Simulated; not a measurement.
# InPdSc, RPBE: a self-consistent calculation at fixed positions

Program: an electronic-structure code (development build), plane waves with its own PAW datasets. The cell is a known structure type with other elements put in, at an estimated volume. It was generated, and needn't be a real material.

## Input

Lengths are in Å, energies in eV and positions fractional. Keys for the starting density, mixing and convergence are left out.

```yaml
crystal:
  lattice:
    - [0.0, 3.124098, 3.124098]
    - [3.124098, 0.0, 3.124098]
    - [3.124098, 3.124098, 0.0]
  atoms:
    - { symbol: In, position: [0.0, 0.0, 0.0] }
    - { symbol: Pd, position: [0.75, 0.75, 0.75] }
    - { symbol: Sc, position: [0.5, 0.5, 0.5] }
kpoints:
  mp_grid: { grid: [5, 5, 5], shift: [0.0, 0.0, 0.0] }
magnetization:
  spin_polarized: false
scf:
  occupations: { method: fermi_dirac }
  lower_state_search: "off"
hamiltonian:
  pseudopotentials: { kind: paw }
  xc: rpbe
basis:
  ecutwfc: 420
```

## Result

- Free energy: -14728.5041 eV per cell, -4909.5014 eV per atom (its zero depends on the PAW datasets)
- Energy extrapolated to zero smearing: -14728.4455 eV per cell
- Valence electrons: 42
- k-points at the start of the run: 10
- Spin: not polarised

Electrons near each atom are the smooth valence density's integral over a sphere (radii in Å: In 1.40, Pd 1.40, Sc 1.40). The spheres may overlap, only waves up to 11 Å⁻¹ are summed, and the values aren't ionic charges.

| Atom | Electrons |
|---|---|
| In 1 | 11.68 |
| Pd 2 | 17.58 |
| Sc 3 | 9.60 |

Long-wave Fourier components of the smooth valence density, as the integral over the cell of the density times exp(-iG·r), in electrons:

| h k l | d, Å | Re | Im |
|---|---|---|---|
| 0 0 1 | 3.607 | 1.50 | 13.2 |
| 0 1 0 | 3.607 | 1.50 | 13.2 |
| 1 0 0 | 3.607 | 1.50 | 13.2 |
| 1 1 1 | 3.607 | 1.50 | -13.2 |
| 0 1 1 | 3.124 | 2.27 | 0.00 |
| 1 0 1 | 3.124 | 2.27 | 0.00 |
| 1 1 0 | 3.124 | 2.27 | 0.00 |
| 0 1 -1 | 2.209 | 18.5 | 0.00 |
| 1 0 -1 | 2.209 | 18.5 | 0.00 |
| 1 1 2 | 2.209 | 18.5 | 0.00 |
| 1 2 1 | 2.209 | 18.5 | 0.00 |
| 1 -1 0 | 2.209 | 18.5 | 0.00 |
| 2 1 1 | 2.209 | 18.5 | 0.00 |
| 0 1 2 | 1.884 | 0.56 | -6.63 |

This state isn't known to be the ground state.
